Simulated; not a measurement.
# Ni2In8Ca2C, a composed functional +U: a self-consistent calculation at fixed positions

Program: an electronic-structure code (development build), plane waves with its own PAW datasets. The cell is a crystal's, with a point defect. It was generated, and needn't be a real material.

## Input

Lengths are in Å, energies in eV and positions fractional. Keys for the starting density, mixing and convergence are left out.

```yaml
crystal:
  lattice:
    - [4.430571, -0.147994, -0.086732]
    - [2.493535, -8.550233, 0.275597]
    - [0.143745, 0.281167, -7.362041]
  atoms:
    - { symbol: Ni, position: [0.799205, 0.434041, 0.734391] }
    - { symbol: Ni, position: [0.220102, 0.568899, 0.240769] }
    - { symbol: In, position: [0.923148, 0.159543, 0.733079] }
    - { symbol: In, position: [0.057933, 0.853574, 0.250191] }
    - { symbol: In, position: [0.507341, 0.997367, 0.995521] }
    - { symbol: In, position: [0.458921, 0.99743, 0.49877] }
    - { symbol: Ca, position: [0.131522, 0.749009, 0.720732] }
    - { symbol: Ca, position: [0.888328, 0.231563, 0.233325] }
    - { symbol: In, position: [0.315517, 0.360969, 0.9485] }
    - { symbol: In, position: [0.670973, 0.641686, 0.457475] }
    - { symbol: In, position: [0.691801, 0.633045, 0.059038] }
    - { symbol: In, position: [0.32919, 0.365543, 0.536729] }
    - { symbol: C, position: [0.694938, 0.810805, 0.292569] }
kpoints:
  mp_grid: { grid: [4, 2, 3], shift: [0.0, 0.0, 0.0] }
magnetization:
  spin_polarized: false
scf:
  occupations: { method: fermi_dirac }
  lower_state_search: "off"
hamiltonian:
  pseudopotentials: { kind: paw }
  xc: { exchange: { slater: 0.25, b88: 0.75 }, correlation: lyp }
  hubbard:
    projectors: all-electron-ortho-atomic
    sites: [{ species: Ni, l: d, u_eff: 6.84 }]
total_charge: 1
basis:
  ecutwfc: 420
```

## Result

- Free energy: -59982.8492 eV per cell, -4614.0653 eV per atom (its zero depends on the PAW datasets)
- Energy extrapolated to zero smearing: -59982.7622 eV per cell
- Valence electrons: 163
- k-points at the start of the run: 14
- Spin: not polarised

Electrons near each atom are the smooth valence density's integral over a sphere (radii in Å: Ni 1.38, In 1.40, Ca 1.40, C 1.06). The spheres may overlap, only waves up to 11 Å⁻¹ are summed, and the values aren't ionic charges.

| Atom | Electrons |
|---|---|
| Ni 1 | 17.77 |
| Ni 2 | 17.77 |
| In 3 | 11.56 |
| In 4 | 12.09 |
| In 5 | 11.44 |
| In 6 | 11.61 |
| Ca 7 | 8.41 |
| Ca 8 | 8.39 |
| In 9 | 11.49 |
| In 10 | 11.78 |
| In 11 | 11.57 |
| In 12 | 11.50 |
| C 13 | 4.08 |

Eigenvalues of the Hubbard occupation matrices (for one spin):

- Ni 1 3d: 0.89 0.91 0.92 0.94 0.95
- Ni 2 3d: 0.90 0.91 0.92 0.94 0.95

Long-wave Fourier components of the smooth valence density, as its integral over the cell times exp(-iG·r), in electrons:

| h k l | d, Å | Re | Im |
|---|---|---|---|
| 0 1 0 | 8.443 | -22.8 | 3.67 |
| 0 0 1 | 7.341 | -4.26 | -4.42 |
| 0 1 -1 | 5.766 | -28.3 | 0.54 |
| 0 1 1 | 5.338 | 27.8 | -3.90 |
| 1 1 0 | 4.350 | -5.43 | -2.20 |
| 0 2 0 | 4.221 | 11.5 | 1.25 |
| 1 0 0 | 4.206 | -1.16 | 0.97 |
| 0 2 -1 | 3.789 | 17.3 | -2.91 |
| 1 1 1 | 3.779 | 18.4 | 5.13 |
| 1 0 1 | 3.748 | -15.0 | 2.33 |
| 1 1 -1 | 3.706 | -22.4 | 3.11 |
| 0 0 2 | 3.671 | -15.1 | -8.25 |
| 1 2 0 | 3.598 | -8.39 | -4.70 |
| 1 0 -1 | 3.558 | 15.9 | -1.01 |

This state isn't known to be the ground state.
